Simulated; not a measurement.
# SrGaHSi, PBE: a self-consistent calculation at fixed positions

Program: an electronic-structure code (development build), plane waves with its own PAW datasets. The cell matches entry 4124020 of the Crystallography Open Database, at 1.017 times its volume per atom.

## Input

Lengths are in Å, energies in eV and positions fractional. Keys for the starting density, mixing and convergence are left out.

```yaml
crystal:
  lattice:
    - [2.105556, 3.646929, 0.0]
    - [-2.105556, 3.646929, 0.0]
    - [0.0, 0.0, 5.029987]
  atoms:
    - { symbol: Sr, position: [0.0, 0.0, 0.0] }
    - { symbol: Ga, position: [0.6667, 0.6666, 0.5494] }
    - { symbol: H, position: [0.6667, 0.6666, 0.9031] }
    - { symbol: Si, position: [0.3333, 0.3334, 0.4444] }
kpoints:
  mp_grid: { grid: [5, 5, 4], shift: [0.0, 0.0, 0.0] }
magnetization:
  spin_polarized: false
scf:
  occupations: { method: fermi_dirac }
  lower_state_search: "off"
hamiltonian:
  pseudopotentials: { kind: paw }
  xc: pbe
basis:
  ecutwfc: 420
```

## Result

- Free energy: -7980.5499 eV per cell, -1995.1375 eV per atom (its zero depends on the PAW datasets)
- Energy extrapolated to zero smearing: -7980.5484 eV per cell
- Valence electrons: 28
- k-points at the start of the run: 33
- Spin: not polarised

Electrons near each atom are the smooth valence density's integral over a sphere (radii in Å: Sr 1.40, Ga 1.40, H 0.66, Si 1.40). The spheres may overlap, only waves up to 11 Å⁻¹ are summed, and the values aren't ionic charges.

| Atom | Electrons |
|---|---|
| Sr 1 | 8.03 |
| Ga 2 | 12.23 |
| H 3 | 0.67 |
| Si 4 | 3.30 |

Long-wave Fourier components of the smooth valence density, as its integral over the cell times exp(-iG·r), in electrons:

| h k l | d, Å | Re | Im |
|---|---|---|---|
| 0 0 1 | 5.030 | -5.17 | 3.01 |
| 0 1 0 | 3.647 | -0.68 | 7.82 |
| 1 0 0 | 3.647 | -0.67 | 7.82 |
| 1 1 0 | 3.647 | -0.67 | -7.82 |
| 0 1 1 | 2.953 | 5.93 | -7.46 |
| 0 1 -1 | 2.953 | 12.1 | -4.69 |
| 1 0 1 | 2.953 | 5.93 | -7.46 |
| 1 0 -1 | 2.953 | 12.1 | -4.69 |
| 1 1 1 | 2.953 | 12.1 | 4.69 |
| 1 1 -1 | 2.953 | 5.93 | 7.46 |
| 0 0 2 | 2.515 | 10.9 | -3.86 |
| 1 -1 0 | 2.106 | 10.4 | 0.00 |
| 1 2 0 | 2.106 | 10.4 | 0.00 |
| 2 1 0 | 2.106 | 10.4 | 0.00 |

This state isn't known to be the ground state.
